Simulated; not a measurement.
# Sr2Mn2Sb2F2, r2SCAN: a self-consistent calculation at fixed positions

Program: an electronic-structure code (development build), plane waves with its own PAW datasets. The cell is a known structure type with other elements put in, at an estimated volume. It was generated, and needn't be a real material.

## Input

Lengths are in Å, energies in eV and positions fractional. Keys for the starting density, mixing and convergence are left out.

```yaml
crystal:
  lattice:
    - [4.298112, 0.0, 0.0]
    - [0.0, 4.298112, 0.0]
    - [0.0, 0.0, 9.142122]
  atoms:
    - { symbol: Sr, position: [0.25, 0.25, 0.35865], spin: 0.0 }
    - { symbol: Sr, position: [0.75, 0.75, 0.64135], spin: 0.0 }
    - { symbol: Mn, position: [0.25, 0.75, 0.0], spin: -4.5 }
    - { symbol: Mn, position: [0.75, 0.25, 0.0], spin: 4.5 }
    - { symbol: Sb, position: [0.25, 0.25, 0.81486], spin: 0.0 }
    - { symbol: Sb, position: [0.75, 0.75, 0.18514], spin: 0.0 }
    - { symbol: F, position: [0.25, 0.75, 0.5], spin: 0.0 }
    - { symbol: F, position: [0.75, 0.25, 0.5], spin: 0.0 }
kpoints:
  mp_grid: { grid: [4, 4, 2], shift: [0.5, 0.5, 0.0] }
magnetization:
  spin_polarized: true
  magnetic_field: -352.76
scf:
  occupations: { method: fermi_dirac }
hamiltonian:
  pseudopotentials: { kind: paw }
  xc: r2scan
basis:
  ecutwfc: 500
```

## Result

- Free energy: -29546.6239 eV per cell, -3693.3280 eV per atom (its zero depends on the PAW datasets)
- Energy extrapolated to zero smearing: -29546.6234 eV per cell
- Valence electrons: 94
- k-points at the start of the run: 6
- Spin: collinear
- Total spin moment of the cell: about 0.0 μB

Electrons near each atom are the smooth valence density's integral over a sphere (radii in Å: Sr 1.40, Mn 1.40, Sb 1.40, F 0.96). The spheres may overlap, only waves up to 11 Å⁻¹ are summed, and the values aren't ionic charges. The spin moments are the program's own, from other spheres that don't overlap.

| Atom | Electrons | Spin moment, μB |
|---|---|---|
| Sr 1 | 8.02 | 0.00 |
| Sr 2 | 8.02 | 0.00 |
| Mn 3 | 14.10 | -4.10 |
| Mn 4 | 14.10 | 4.10 |
| Sb 5 | 13.36 | 0.00 |
| Sb 6 | 13.36 | 0.00 |
| F 7 | 6.75 | 0.01 |
| F 8 | 6.75 | -0.01 |

Long-wave Fourier components of the smooth valence density, as its integral over the cell times exp(-iG·r), in electrons:

| h k l | d, Å | Re | Im |
|---|---|---|---|
| 0 0 1 | 9.142 | 14.7 | 0.00 |
| 0 0 2 | 4.571 | 18.9 | 0.00 |
| 0 1 1 | 3.890 | 10.6 | 0.00 |
| 0 1 -1 | 3.890 | -10.6 | 0.00 |
| 1 0 1 | 3.890 | 10.6 | 0.00 |
| 1 0 -1 | 3.890 | -10.6 | 0.00 |
| 0 1 2 | 3.131 | 23.0 | 0.00 |
| 0 1 -2 | 3.131 | -23.0 | 0.00 |
| 1 0 2 | 3.131 | 23.0 | 0.00 |
| 1 0 -2 | 3.131 | -23.0 | 0.00 |
| 0 0 3 | 3.047 | 1.11 | 0.00 |
| 1 1 0 | 3.039 | 4.55 | 0.00 |
| 1 -1 0 | 3.039 | -4.55 | 0.00 |
| 1 1 1 | 2.884 | 8.04 | 0.00 |

This state isn't known to be the ground state.
